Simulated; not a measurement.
# NSbCa3, HSE06 with spin-orbit coupling: a self-consistent calculation at fixed positions

Program: an electronic-structure code (development build), plane waves with its own PAW datasets. The cell is a known structure type with other elements put in, then strained and with its atoms displaced. It was generated, and needn't be a real material.

## Input

Lengths are in Å, energies in eV and positions fractional. Keys for the starting density, mixing and convergence are left out.

```yaml
crystal:
  lattice:
    - [4.912986, -0.005985, -0.005299]
    - [-0.005985, 4.932294, -0.003954]
    - [-0.005299, -0.003954, 4.892974]
  atoms:
    - { symbol: "N", position: [0.48081, 0.478102, 0.503262] }
    - { symbol: Sb, position: [0.012064, 0.96847, 0.02525] }
    - { symbol: Ca, position: [0.995824, 0.508274, 0.47104] }
    - { symbol: Ca, position: [0.487008, 0.973113, 0.50685] }
    - { symbol: Ca, position: [0.493795, 0.499117, 0.012258] }
kpoints:
  mp_grid: { grid: [2, 2, 2], shift: [0, 0, 0] }
magnetization:
  noncollinear: true
  spin_orbit: true
scf:
  occupations: { method: cold, width: 0.026 }
hamiltonian:
  pseudopotentials: { kind: paw_fr }
  xc: hse06
basis:
  ecutwfc: 420
```

## Result

The hybrid ran on the mesh above. Its free energy and density were then corrected to a 4×4×4 mesh, by adding the change that a PBE run showed between the two meshes.

- Free energy: -12328.6689 eV per cell, -2465.7338 eV per atom (its zero depends on the PAW datasets)
- Valence electrons: 50
- k-points at the start of the run: 8
- Spin: spinor wavefunctions, with every site's spin moment under 0.01 μB

Electrons near each atom are the smooth valence density's integral over a sphere (radii in Å: N 1.02, Sb 1.40, Ca 1.40). The spheres may overlap, only waves up to 11 Å⁻¹ are summed, and the values aren't ionic charges.

| Atom | Electrons |
|---|---|
| N 1 | 4.76 |
| Sb 2 | 13.21 |
| Ca 3 | 8.49 |
| Ca 4 | 8.47 |
| Ca 5 | 8.48 |

Long-wave Fourier components of the smooth valence density, as its integral over the cell times exp(-iG·r), in electrons:

| h k l | d, Å | Re | Im |
|---|---|---|---|
| 0 1 0 | 4.932 | -0.45 | 3.42 |
| 1 0 0 | 4.913 | -0.12 | -2.22 |
| 0 0 1 | 4.893 | -0.21 | -3.48 |
| 1 -1 0 | 3.485 | 7.54 | -2.53 |
| 1 1 0 | 3.477 | 7.84 | 1.15 |
| 0 1 -1 | 3.477 | 7.14 | 0.87 |
| 0 1 1 | 3.471 | 7.82 | 1.35 |
| 1 0 -1 | 3.471 | 7.83 | 2.43 |
| 1 0 1 | 3.463 | 7.66 | -2.74 |
| 1 -1 -1 | 2.839 | 21.0 | -1.18 |
| 1 -1 1 | 2.838 | 20.1 | -2.96 |
| 1 1 -1 | 2.838 | 20.5 | 2.51 |
| 1 1 1 | 2.830 | 21.0 | 0.66 |
| 0 2 0 | 2.466 | 23.2 | 4.68 |

This state isn't known to be the ground state.
